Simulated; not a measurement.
# B4O12V4, r2SCAN: a self-consistent calculation at fixed positions

Program: an electronic-structure code (development build), plane waves with its own PAW datasets. The cell is a slab in vacuum. It was generated, and needn't be a real material.

## Input

Lengths are in Å, energies in eV and positions fractional. Keys for the starting density, mixing and convergence are left out.

```yaml
crystal:
  lattice:
    - [4.607079, 0.0, 0.0]
    - [0.04972, -7.160586, 0.0]
    - [0.0, 0.0, 21.15825877]
  atoms:
    - { symbol: B, position: [0.716642, 0.546415, 0.43962661] }
    - { symbol: B, position: [0.250803, 0.067275, 0.56307066] }
    - { symbol: B, position: [0.704216, 0.063062, 0.43957719] }
    - { symbol: B, position: [0.247082, 0.631963, 0.55657041] }
    - { symbol: O, position: [0.434038, 0.531427, 0.43672273] }
    - { symbol: O, position: [0.958272, 0.103414, 0.565681] }
    - { symbol: O, position: [0.904671, 0.668109, 0.40260489] }
    - { symbol: O, position: [0.372962, 0.221179, 0.52198576] }
    - { symbol: O, position: [0.892437, 0.41393, 0.47648519] }
    - { symbol: O, position: [0.412056, 0.999238, 0.59826562] }
    - { symbol: O, position: [0.068694, 0.038859, 0.42946629] }
    - { symbol: O, position: [0.591977, 0.606465, 0.56003042] }
    - { symbol: O, position: [0.589504, 0.914852, 0.47538782] }
    - { symbol: O, position: [0.087358, 0.494078, 0.58745449] }
    - { symbol: O, position: [0.587, 0.172793, 0.40173438] }
    - { symbol: O, position: [0.079937, 0.747045, 0.52084731] }
    - { symbol: V, position: [0.249441, 0.792583, 0.4397326] }
    - { symbol: V, position: [0.765472, 0.368814, 0.56696474] }
    - { symbol: V, position: [0.245362, 0.293418, 0.43680609] }
    - { symbol: V, position: [0.703936, 0.867453, 0.56590786] }
kpoints:
  mp_grid: { grid: [4, 3, 1], shift: [0.0, 0.5, 0.0] }
magnetization:
  spin_polarized: false
scf:
  occupations: { method: fermi_dirac }
  lower_state_search: "off"
hamiltonian:
  pseudopotentials: { kind: paw }
  xc: r2scan
efield:
  axis: 3
  dipole_correction: true
basis:
  ecutwfc: 500
```

## Result

- Free energy: -19123.9910 eV per cell, -956.1996 eV per atom (its zero depends on the PAW datasets)
- Energy extrapolated to zero smearing: -19123.6204 eV per cell
- Valence electrons: 136
- k-points at the start of the run: 7
- Spin: not polarised

Electrons near each atom are the smooth valence density's integral over a sphere (radii in Å: B 1.15, O 0.95, V 1.40). The spheres may overlap, only waves up to 11 Å⁻¹ are summed, and the values aren't ionic charges.

| Atom | Electrons |
|---|---|
| B 1 | 4.95 |
| B 2 | 6.03 |
| B 3 | 4.94 |
| B 4 | 4.62 |
| O 5 | 6.03 |
| O 6 | 5.92 |
| O 7 | 5.79 |
| O 8 | 5.81 |
| O 9 | 5.86 |
| O 10 | 6.19 |
| O 11 | 5.74 |
| O 12 | 5.83 |
| O 13 | 5.93 |
| O 14 | 5.91 |
| O 15 | 6.02 |
| O 16 | 5.96 |
| V 17 | 12.74 |
| V 18 | 12.77 |
| V 19 | 12.72 |
| V 20 | 12.91 |

Long-wave Fourier components of the smooth valence density, as the integral over the cell of the density times exp(-iG·r), in electrons:

| h k l | d, Å | Re | Im |
|---|---|---|---|
| 0 0 1 | 21.158 | -123 | -0.16 |
| 0 0 2 | 10.579 | 89.5 | 0.12 |
| 0 1 0 | 7.161 | 1.23 | 0.23 |
| 0 0 3 | 7.053 | -44.3 | 0.15 |
| 0 1 1 | 6.783 | -1.26 | 0.33 |
| 0 1 -1 | 6.783 | -0.37 | -1.18 |
| 0 1 2 | 5.930 | 0.57 | -0.17 |
| 0 1 -2 | 5.930 | -0.96 | 2.03 |
| 0 0 4 | 5.290 | 0.04 | -0.43 |
| 0 1 3 | 5.025 | 0.35 | -0.67 |
| 0 1 -3 | 5.025 | 2.10 | -2.40 |
| 1 0 0 | 4.607 | -1.19 | -0.65 |
| 1 0 1 | 4.502 | -6.97 | 0.63 |
| 1 0 -1 | 4.502 | 8.98 | 1.22 |

This state isn't known to be the ground state.
